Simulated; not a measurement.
# Y2P2O8, r2SCAN: a self-consistent calculation at fixed positions

Program: an electronic-structure code (development build), plane waves with its own PAW datasets. The cell is strained, with displaced atoms. It was generated, and needn't be a real material.

## Input

Lengths are in Å, energies in eV and positions fractional. Keys for the starting density, mixing and convergence are left out.

```yaml
crystal:
  lattice:
    - [-3.477937, 3.471735, 3.024564]
    - [3.47489, -3.469103, 3.01807]
    - [3.471449, 3.462615, -3.021554]
  atoms:
    - { symbol: "Y", position: [0.857317, 0.120422, 0.765577] }
    - { symbol: "Y", position: [0.136407, 0.894576, 0.262462] }
    - { symbol: P, position: [0.632133, 0.378388, 0.250454] }
    - { symbol: P, position: [0.369797, 0.612668, 0.741806] }
    - { symbol: O, position: [0.643107, 0.222733, 0.441747] }
    - { symbol: O, position: [0.21683, 0.290289, 0.555644] }
    - { symbol: O, position: [0.288425, 0.213045, 0.081786] }
    - { symbol: O, position: [0.199374, 0.64289, 0.901812] }
    - { symbol: O, position: [0.350343, 0.779365, 0.562597] }
    - { symbol: O, position: [0.78472, 0.349276, 0.081272] }
    - { symbol: O, position: [0.708893, 0.785798, 0.931089] }
    - { symbol: O, position: [0.773476, 0.705636, 0.413698] }
kpoints:
  mp_grid: { grid: [4, 4, 4], shift: [0.0, 0.0, 0.0] }
magnetization:
  spin_polarized: false
scf:
  occupations: { method: fermi_dirac }
  lower_state_search: "off"
hamiltonian:
  pseudopotentials: { kind: paw }
  xc: r2scan
basis:
  ecutwfc: 500
```

## Result

- Free energy: -13804.6631 eV per cell, -1150.3886 eV per atom (its zero depends on the PAW datasets)
- Energy extrapolated to zero smearing: -13804.6631 eV per cell
- Valence electrons: 80
- k-points at the start of the run: 36
- Spin: not polarised

Electrons near each atom are the smooth valence density's integral over a sphere (radii in Å: Y 1.40, P 1.39, O 0.95). The spheres may overlap, only waves up to 11 Å⁻¹ are summed, and the values aren't ionic charges.

| Atom | Electrons |
|---|---|
| Y 1 | 8.86 |
| Y 2 | 8.91 |
| P 3 | 9.48 |
| P 4 | 9.35 |
| O 5 | 5.91 |
| O 6 | 5.99 |
| O 7 | 5.92 |
| O 8 | 5.92 |
| O 9 | 5.92 |
| O 10 | 6.00 |
| O 11 | 5.93 |
| O 12 | 5.96 |

Long-wave Fourier components of the smooth valence density, as its integral over the cell times exp(-iG·r), in electrons:

| h k l | d, Å | Re | Im |
|---|---|---|---|
| 1 -1 0 | 4.912 | -0.51 | -0.33 |
| 0 0 1 | 4.903 | -1.07 | -0.75 |
| 1 0 -1 | 4.561 | 3.25 | 1.94 |
| 1 0 0 | 4.558 | 1.18 | 0.22 |
| 0 1 0 | 4.557 | 2.08 | -0.80 |
| 0 1 -1 | 4.554 | 0.67 | 0.15 |
| 1 -1 -1 | 3.473 | 23.4 | 3.18 |
| 1 -1 1 | 3.467 | -23.1 | -1.72 |
| 1 1 -1 | 3.021 | 2.72 | -0.82 |
| 2 -1 -1 | 2.765 | -5.97 | 1.15 |
| 2 -1 0 | 2.763 | 2.33 | -0.14 |
| 1 -2 0 | 2.762 | 5.12 | -0.75 |
| 1 0 -2 | 2.761 | 3.22 | -1.58 |
| 1 -2 1 | 2.760 | 3.22 | -0.25 |

This state isn't known to be the ground state.
